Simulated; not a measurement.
# Ni8Si2Y2, r2SCAN: a self-consistent calculation at fixed positions

Program: an electronic-structure code (development build), plane waves with its own PAW datasets. The cell is a known structure type with other elements put in, at an estimated volume. It was generated, and needn't be a real material.

## Input

Lengths are in Å, energies in eV and positions fractional. Keys for the starting density, mixing and convergence are left out.

```yaml
crystal:
  lattice:
    - [2.335904, 4.045901, 0.0]
    - [-2.335904, 4.045901, 0.0]
    - [0.0, 0.0, 7.210727]
  atoms:
    - { symbol: Ni, position: [0.3333, 0.3334, 0.0] }
    - { symbol: Ni, position: [0.6666, 0.6667, 0.0] }
    - { symbol: Si, position: [0.3333, 0.3334, 0.5] }
    - { symbol: Si, position: [0.6666, 0.6667, 0.5] }
    - { symbol: "Y", position: [0.0, 0.0, 0.0] }
    - { symbol: Ni, position: [0.5, 0.5, 0.29] }
    - { symbol: Ni, position: [0.5, 0.0, 0.29] }
    - { symbol: Ni, position: [0.0, 0.5, 0.29] }
    - { symbol: Ni, position: [0.0, 0.5, 0.71] }
    - { symbol: Ni, position: [0.5, 0.0, 0.71] }
    - { symbol: Ni, position: [0.5, 0.5, 0.71] }
    - { symbol: "Y", position: [0.0, 0.0, 0.5] }
kpoints:
  mp_grid: { grid: [5, 5, 3], shift: [0.0, 0.0, 0.0] }
magnetization:
  spin_polarized: false
scf:
  occupations: { method: gaussian, width: 0.2561 }
  lower_state_search: "off"
hamiltonian:
  pseudopotentials: { kind: paw }
  xc: r2scan
basis:
  ecutwfc: 500
```

## Result

- Free energy: -55759.9911 eV per cell, -4646.6659 eV per atom (its zero depends on the PAW datasets)
- Energy extrapolated to zero smearing: -55759.9123 eV per cell
- Valence electrons: 174
- k-points at the start of the run: 18
- Spin: not polarised

Electrons near each atom are the smooth valence density's integral over a sphere (radii in Å: Ni 1.38, Si 1.40, Y 1.40). The spheres may overlap, only waves up to 11 Å⁻¹ are summed, and the values aren't ionic charges.

| Atom | Electrons |
|---|---|
| Ni 1 | 17.96 |
| Ni 2 | 17.96 |
| Si 3 | 6.15 |
| Si 4 | 6.15 |
| Y 5 | 9.08 |
| Ni 6 | 18.77 |
| Ni 7 | 18.77 |
| Ni 8 | 18.77 |
| Ni 9 | 18.77 |
| Ni 10 | 18.77 |
| Ni 11 | 18.77 |
| Y 12 | 9.40 |

Long-wave Fourier components of the smooth valence density, as its integral over the cell times exp(-iG·r), in electrons:

| h k l | d, Å | Re | Im |
|---|---|---|---|
| 0 0 1 | 7.211 | 2.13 | 0.00 |
| 0 1 0 | 4.046 | -34.0 | 0.01 |
| 1 0 0 | 4.046 | -34.0 | -0.01 |
| 1 1 0 | 4.046 | -34.0 | 0.00 |
| 0 0 2 | 3.605 | -31.6 | 0.00 |
| 0 1 1 | 3.528 | -5.74 | 0.00 |
| 0 1 -1 | 3.528 | -5.74 | 0.00 |
| 1 0 1 | 3.528 | -5.74 | 0.00 |
| 1 0 -1 | 3.528 | -5.74 | 0.00 |
| 1 1 1 | 3.528 | -5.73 | 0.00 |
| 1 1 -1 | 3.528 | -5.73 | 0.00 |
| 0 1 2 | 2.692 | 18.1 | 0.00 |
| 0 1 -2 | 2.692 | 18.1 | 0.00 |
| 1 0 2 | 2.692 | 18.1 | 0.00 |

This state isn't known to be the ground state.
